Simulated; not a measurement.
# LuTl3Pt, PBE: a self-consistent calculation at fixed positions

Program: an electronic-structure code (development build), plane waves with its own PAW datasets. The cell is a crystal's, with a point defect. It was generated, and needn't be a real material.

## Input

Lengths are in Å, energies in eV and positions fractional. Keys for the starting density, mixing and convergence are left out.

```yaml
crystal:
  lattice:
    - [4.871725, 0.001407, -0.007263]
    - [0.001407, 4.864245, -0.003235]
    - [-0.007263, -0.003235, 4.864685]
  atoms:
    - { symbol: Lu, position: [0.988009, 0.989455, 0.998096] }
    - { symbol: Tl, position: [0.990964, 0.499012, 0.516292] }
    - { symbol: Tl, position: [0.486262, 0.981247, 0.508653] }
    - { symbol: Tl, position: [0.490331, 0.53975, 0.963997] }
    - { symbol: Pt, position: [0.505083, 0.463821, 0.503141] }
kpoints:
  mp_grid: { grid: [4, 4, 4], shift: [0.5, 0.5, 0.5] }
magnetization:
  spin_polarized: false
scf:
  occupations: { method: fermi_dirac }
  lower_state_search: "off"
hamiltonian:
  pseudopotentials: { kind: paw }
  xc: pbe
basis:
  ecutwfc: 420
```

## Result

- Free energy: -61583.8033 eV per cell, -12316.7607 eV per atom (its zero depends on the PAW datasets)
- Energy extrapolated to zero smearing: -61583.7425 eV per cell
- Valence electrons: 82
- k-points at the start of the run: 32
- Spin: not polarised

Electrons near each atom are the smooth valence density's integral over a sphere (radii in Å: Lu 1.40, Tl 1.40, Pt 1.40). The spheres may overlap, only waves up to 11 Å⁻¹ are summed, and the values aren't ionic charges.

| Atom | Electrons |
|---|---|
| Lu 1 | 22.71 |
| Tl 2 | 11.66 |
| Tl 3 | 11.68 |
| Tl 4 | 11.72 |
| Pt 5 | 17.89 |

Long-wave Fourier components of the smooth valence density, as its integral over the cell times exp(-iG·r), in electrons:

| h k l | d, Å | Re | Im |
|---|---|---|---|
| 1 0 0 | 4.872 | -3.67 | 1.15 |
| 0 0 1 | 4.865 | -3.84 | 4.32 |
| 0 1 0 | 4.864 | -3.08 | 1.65 |
| 1 0 -1 | 3.447 | 22.8 | 2.16 |
| 1 1 0 | 3.443 | 22.3 | 1.40 |
| 0 1 -1 | 3.442 | 23.2 | 7.13 |
| 1 -1 0 | 3.441 | 21.9 | -0.74 |
| 0 1 1 | 3.437 | 22.3 | 2.92 |
| 1 0 1 | 3.437 | 22.9 | -0.65 |
| 1 1 -1 | 2.814 | 24.6 | 0.03 |
| 1 -1 -1 | 2.811 | 25.5 | 4.01 |
| 1 -1 1 | 2.808 | 24.8 | 5.57 |
| 1 1 1 | 2.806 | 25.2 | 1.69 |
| 2 0 0 | 2.436 | 39.1 | 3.83 |

This state isn't known to be the ground state.
